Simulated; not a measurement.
# DyCNi2, a composed functional: a self-consistent calculation at fixed positions

Program: an electronic-structure code (development build), plane waves with its own PAW datasets. The cell is a known structure type with other elements put in, then strained and with its atoms displaced. It was generated, and needn't be a real material.

## Input

Lengths are in Å, energies in eV and positions fractional. Keys for the starting density, mixing and convergence are left out.

```yaml
crystal:
  lattice:
    - [0.052647, 3.006004, 3.008801]
    - [3.13752, 0.018564, 3.042884]
    - [3.107925, 3.010492, 0.048159]
  atoms:
    - { symbol: Dy, position: [0.482791, 0.497776, 0.543551] }
    - { symbol: C, position: [0.037518, 0.025638, 0.967855] }
    - { symbol: Ni, position: [0.23967, 0.260527, 0.261396] }
    - { symbol: Ni, position: [0.731997, 0.796213, 0.73894] }
kpoints:
  mp_grid: { grid: [5, 5, 5], shift: [0.0, 0.5, 0.5] }
magnetization:
  spin_polarized: false
scf:
  occupations: { method: fermi_dirac }
  lower_state_search: standard
hamiltonian:
  pseudopotentials: { kind: paw }
  xc: { exchange: r2scan, correlation: pbesol }
basis:
  ecutwfc: 500
```

## Result

- Free energy: -22573.0734 eV per cell, -5643.2683 eV per atom (its zero depends on the PAW datasets)
- Energy extrapolated to zero smearing: -22572.9311 eV per cell
- Valence electrons: 60
- k-points at the start of the run: 63
- Spin: not polarised

Electrons near each atom are the smooth valence density's integral over a sphere (radii in Å: Dy 1.40, C 1.06, Ni 1.38). The spheres may overlap, only waves up to 11 Å⁻¹ are summed, and the values aren't ionic charges.

| Atom | Electrons |
|---|---|
| Dy 1 | 18.19 |
| C 2 | 3.26 |
| Ni 3 | 17.60 |
| Ni 4 | 17.61 |

Long-wave Fourier components of the smooth valence density, as its integral over the cell times exp(-iG·r), in electrons:

| h k l | d, Å | Re | Im |
|---|---|---|---|
| 1 1 1 | 3.546 | -11.7 | 1.65 |
| 0 1 0 | 3.517 | -8.07 | -1.23 |
| 0 0 1 | 3.472 | -12.8 | 4.30 |
| 1 0 0 | 3.466 | -11.9 | -2.17 |
| 0 1 1 | 3.095 | -12.4 | 1.73 |
| 1 1 0 | 3.001 | -12.5 | 3.08 |
| 1 0 1 | 2.999 | -12.4 | -4.57 |
| 1 2 1 | 2.184 | 32.2 | -7.70 |
| 1 1 2 | 2.162 | 32.2 | -5.91 |
| 1 -1 0 | 2.146 | 31.8 | 6.65 |
| 1 0 -1 | 2.126 | 31.7 | 4.92 |
| 2 1 1 | 2.126 | 32.5 | -0.91 |
| 0 1 -1 | 2.116 | 31.2 | -1.67 |
| 1 2 2 | 1.875 | -5.19 | 2.67 |

This state isn't known to be the ground state.
